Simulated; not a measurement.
# Mg2Ti2O8Al2Cl2, LDA: a self-consistent calculation at fixed positions

Program: an electronic-structure code (development build), plane waves with its own PAW datasets. The cell is a stack of two films. It was generated, and needn't be a real material.

## Input

Lengths are in Å, energies in eV and positions fractional. Keys for the starting density, mixing and convergence are left out.

```yaml
crystal:
  lattice:
    - [5.330994, 0.010717, 0.01531]
    - [-0.422745, -7.556745, -0.006938]
    - [0.016435, 0.004348, 5.711151]
  atoms:
    - { symbol: Mg, position: [0.882585, 0.573033, 0.216734] }
    - { symbol: Mg, position: [0.435869, 0.287701, 0.214922] }
    - { symbol: Ti, position: [0.447934, 0.785312, 0.204802] }
    - { symbol: Ti, position: [0.900425, 0.073457, 0.226006] }
    - { symbol: O, position: [0.524217, 0.52932, 0.399312] }
    - { symbol: O, position: [0.825732, 0.824541, 0.346609] }
    - { symbol: O, position: [0.17144, 0.169927, 0.380779] }
    - { symbol: O, position: [0.840454, 0.313083, 0.078645] }
    - { symbol: O, position: [0.499639, 0.013218, 0.10263] }
    - { symbol: O, position: [0.18939, 0.704402, 0.049432] }
    - { symbol: Al, position: [0.310936, 0.686261, 0.806653] }
    - { symbol: Al, position: [0.80814, 0.534999, 0.790649] }
    - { symbol: O, position: [0.077981, 0.550859, 0.573893] }
    - { symbol: O, position: [0.575194, 0.679742, 0.580081] }
    - { symbol: Cl, position: [0.055048, 0.922424, 0.593125] }
    - { symbol: Cl, position: [0.564658, 0.316822, 0.578834] }
kpoints:
  mp_grid: { grid: [4, 3, 3], shift: [0.5, 0.0, 0.5] }
magnetization:
  spin_polarized: false
scf:
  occupations: { method: fermi_dirac, width: 0.0225 }
  lower_state_search: "off"
hamiltonian:
  pseudopotentials: { kind: paw }
  xc: lda
basis:
  ecutwfc: 420
```

## Result

- Free energy: -16259.5328 eV per cell, -1016.2208 eV per atom (its zero depends on the PAW datasets)
- Energy extrapolated to zero smearing: -16259.5328 eV per cell
- Valence electrons: 112
- k-points at the start of the run: 18
- Spin: not polarised

Electrons near each atom are the smooth valence density's integral over a sphere (radii in Å: Mg 1.40, Ti 1.40, O 0.95, Al 1.40, Cl 1.28). The spheres may overlap, only waves up to 11 Å⁻¹ are summed, and the values aren't ionic charges.

| Atom | Electrons |
|---|---|
| Mg 1 | 9.44 |
| Mg 2 | 9.59 |
| Ti 3 | 11.98 |
| Ti 4 | 11.31 |
| O 5 | 5.67 |
| O 6 | 5.65 |
| O 7 | 5.66 |
| O 8 | 5.57 |
| O 9 | 5.61 |
| O 10 | 5.98 |
| Al 11 | 3.92 |
| Al 12 | 2.40 |
| O 13 | 5.61 |
| O 14 | 5.64 |
| Cl 15 | 6.26 |
| Cl 16 | 6.41 |

Long-wave Fourier components of the smooth valence density, as its integral over the cell times exp(-iG·r), in electrons:

| h k l | d, Å | Re | Im |
|---|---|---|---|
| 0 1 0 | 7.556 | -4.66 | 8.39 |
| 0 0 1 | 5.711 | -7.76 | -41.3 |
| 1 0 0 | 5.322 | -3.43 | 5.69 |
| 0 1 -1 | 4.559 | 8.74 | 5.18 |
| 0 1 1 | 4.553 | 2.93 | -8.64 |
| 1 -1 0 | 4.475 | 2.56 | -3.51 |
| 1 1 0 | 4.237 | 6.40 | -2.64 |
| 1 0 1 | 3.905 | 5.24 | 2.98 |
| 1 0 -1 | 3.883 | -7.04 | -3.30 |
| 0 2 0 | 3.778 | -8.21 | -8.55 |
| 1 -1 1 | 3.532 | -21.7 | -1.09 |
| 1 -1 -1 | 3.513 | -27.8 | 7.36 |
| 1 1 1 | 3.409 | -3.72 | 2.61 |
| 1 1 -1 | 3.397 | 2.01 | -5.60 |

This state isn't known to be the ground state.
